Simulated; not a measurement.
# Sr2Ni2O4, PBE +U: a self-consistent calculation at fixed positions

Program: an electronic-structure code (development build), plane waves with its own PAW datasets. The cell is strained, with displaced atoms. It was generated, and needn't be a real material.

## Input

Lengths are in Å, energies in eV and positions fractional. Keys for the starting density, mixing and convergence are left out.

```yaml
crystal:
  lattice:
    - [3.556937, -0.013655, -0.005384]
    - [1.809665, -8.291039, -0.031112]
    - [0.005886, -0.013601, -3.828129]
  atoms:
    - { symbol: Sr, position: [0.331655, 0.324689, 0.764366] }
    - { symbol: Sr, position: [0.694526, 0.669234, 0.279906] }
    - { symbol: Ni, position: [0.075616, 0.878105, 0.697922], spin: 2.0 }
    - { symbol: Ni, position: [0.983382, 0.122732, 0.253891], spin: -2.0 }
    - { symbol: O, position: [0.923962, 0.107708, 0.770265] }
    - { symbol: O, position: [0.032619, 0.893139, 0.21072] }
    - { symbol: O, position: [0.156377, 0.661422, 0.745716] }
    - { symbol: O, position: [0.825967, 0.35243, 0.205416] }
kpoints:
  mp_grid: { grid: [5, 2, 5], shift: [0.0, 0.5, 0.5] }
magnetization:
  spin_polarized: true
scf:
  occupations: { method: cold, width: 0.2109 }
hamiltonian:
  pseudopotentials: { kind: paw }
  xc: pbe
  hubbard:
    projectors: all-electron-ortho-atomic
    sites: [{ species: Ni, l: d, u_eff: 5.5 }]
basis:
  ecutwfc: 420
```

## Result

- Free energy: -21037.5501 eV per cell, -2629.6938 eV per atom (its zero depends on the PAW datasets)
- Energy extrapolated to zero smearing: -21037.5501 eV per cell
- Valence electrons: 80
- k-points at the start of the run: 25
- Spin: collinear
- Total spin moment of the cell: about 0.0 μB

Electrons near each atom are the smooth valence density's integral over a sphere (radii in Å: Sr 1.40, Ni 1.38, O 0.95). The spheres may overlap, only waves up to 11 Å⁻¹ are summed, and the values aren't ionic charges. The spin moments are the program's own, from other spheres that don't overlap.

| Atom | Electrons | Spin moment, μB |
|---|---|---|
| Sr 1 | 8.16 | 0.00 |
| Sr 2 | 8.14 | 0.00 |
| Ni 3 | 18.43 | 0.00 |
| Ni 4 | 18.19 | 0.00 |
| O 5 | 5.72 | 0.00 |
| O 6 | 5.71 | 0.01 |
| O 7 | 5.69 | 0.00 |
| O 8 | 5.66 | -0.01 |

Long-wave Fourier components of the smooth valence density, as its integral over the cell times exp(-iG·r), in electrons:

| h k l | d, Å | Re | Im |
|---|---|---|---|
| 0 1 0 | 8.284 | 19.0 | 0.05 |
| 0 2 0 | 4.142 | -7.66 | 0.06 |
| 0 0 1 | 3.828 | -2.55 | -0.39 |
| 0 1 1 | 3.484 | -14.5 | -5.20 |
| 1 1 0 | 3.483 | 31.7 | -3.06 |
| 1 0 0 | 3.472 | 36.5 | -3.14 |
| 0 1 -1 | 3.466 | 9.25 | -5.12 |
| 1 2 0 | 3.001 | 13.3 | -1.11 |
| 1 -1 0 | 2.980 | 17.7 | -3.54 |
| 0 2 1 | 2.821 | -16.3 | -2.13 |
| 0 2 -1 | 2.802 | 16.4 | -0.18 |
| 0 3 0 | 2.761 | -4.41 | -0.43 |
| 1 1 1 | 2.582 | -23.8 | 1.35 |
| 1 0 1 | 2.574 | 15.8 | -0.33 |

This state isn't known to be the ground state.
